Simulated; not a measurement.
# CoO2H, a composed functional: a self-consistent calculation at fixed positions

Program: an electronic-structure code (development build), plane waves with its own PAW datasets. The cell matches entry 9009885 of the Crystallography Open Database, at 0.971 times its volume per atom.

## Input

Lengths are in Å, energies in eV and positions fractional. Keys for the starting density, mixing and convergence are left out.

```yaml
crystal:
  lattice:
    - [2.826343, 0.0, 0.0]
    - [-1.413172, 2.447688, 0.0]
    - [-1.413172, 0.815896, 4.408194]
  atoms:
    - { symbol: Co, position: [0.0, 0.0, 0.0], spin: 3.0 }
    - { symbol: O, position: [0.4051, 0.5949, 0.2153] }
    - { symbol: O, position: [0.5949, 0.4051, 0.7847] }
    - { symbol: H, position: [0.5, 0.5, 0.5] }
kpoints:
  mp_grid: { grid: [5, 5, 2], shift: [0, 0, 0] }
magnetization:
  spin_polarized: true
scf:
  occupations: { method: methfessel_paxton, width: 0.1373 }
hamiltonian:
  pseudopotentials: { kind: paw }
  xc: { exchange: pbesol, correlation: pbesol, exx: { coeff: 0.106 } }
basis:
  ecutwfc: 420
```

## Result

The hybrid ran on the mesh above. Its free energy and density were then corrected to a 7×7×4 mesh, by adding the change that a PBEsol run showed between the two meshes.

- Free energy: -6234.6934 eV per cell, -1558.6733 eV per atom (its zero depends on the PAW datasets)
- Valence electrons: 30
- k-points at the start of the run: 18
- Spin: collinear, with every site's spin moment under 0.01 μB

Electrons near each atom are the smooth valence density's integral over a sphere (radii in Å: Co 1.39, O 0.95, H 0.66). The spheres may overlap, only waves up to 11 Å⁻¹ are summed, and the values aren't ionic charges.

| Atom | Electrons |
|---|---|
| Co 1 | 18.18 |
| O 2 | 5.79 |
| O 3 | 5.79 |
| H 4 | 0.72 |

Long-wave Fourier components of the smooth valence density, as its integral over the cell times exp(-iG·r), in electrons:

| h k l | d, Å | Re | Im |
|---|---|---|---|
| 0 0 1 | 4.408 | 16.0 | 0.00 |
| 0 1 0 | 2.407 | 4.43 | 0.00 |
| 1 0 0 | 2.407 | 4.43 | 0.00 |
| 1 -1 -1 | 2.407 | 4.43 | 0.00 |
| 0 1 1 | 2.296 | 13.7 | 0.00 |
| 1 0 -1 | 2.296 | 13.7 | 0.00 |
| 1 -1 0 | 2.296 | 13.7 | 0.00 |
| 0 0 2 | 2.204 | 4.48 | 0.00 |
| 0 1 -1 | 1.967 | 5.47 | 0.00 |
| 1 0 1 | 1.967 | 5.47 | 0.00 |
| 1 -1 -2 | 1.967 | 5.47 | 0.00 |
| 0 1 2 | 1.796 | 13.4 | 0.00 |
| 1 0 -2 | 1.796 | 13.4 | 0.00 |
| 1 -1 1 | 1.796 | 13.4 | 0.00 |

This state isn't known to be the ground state.
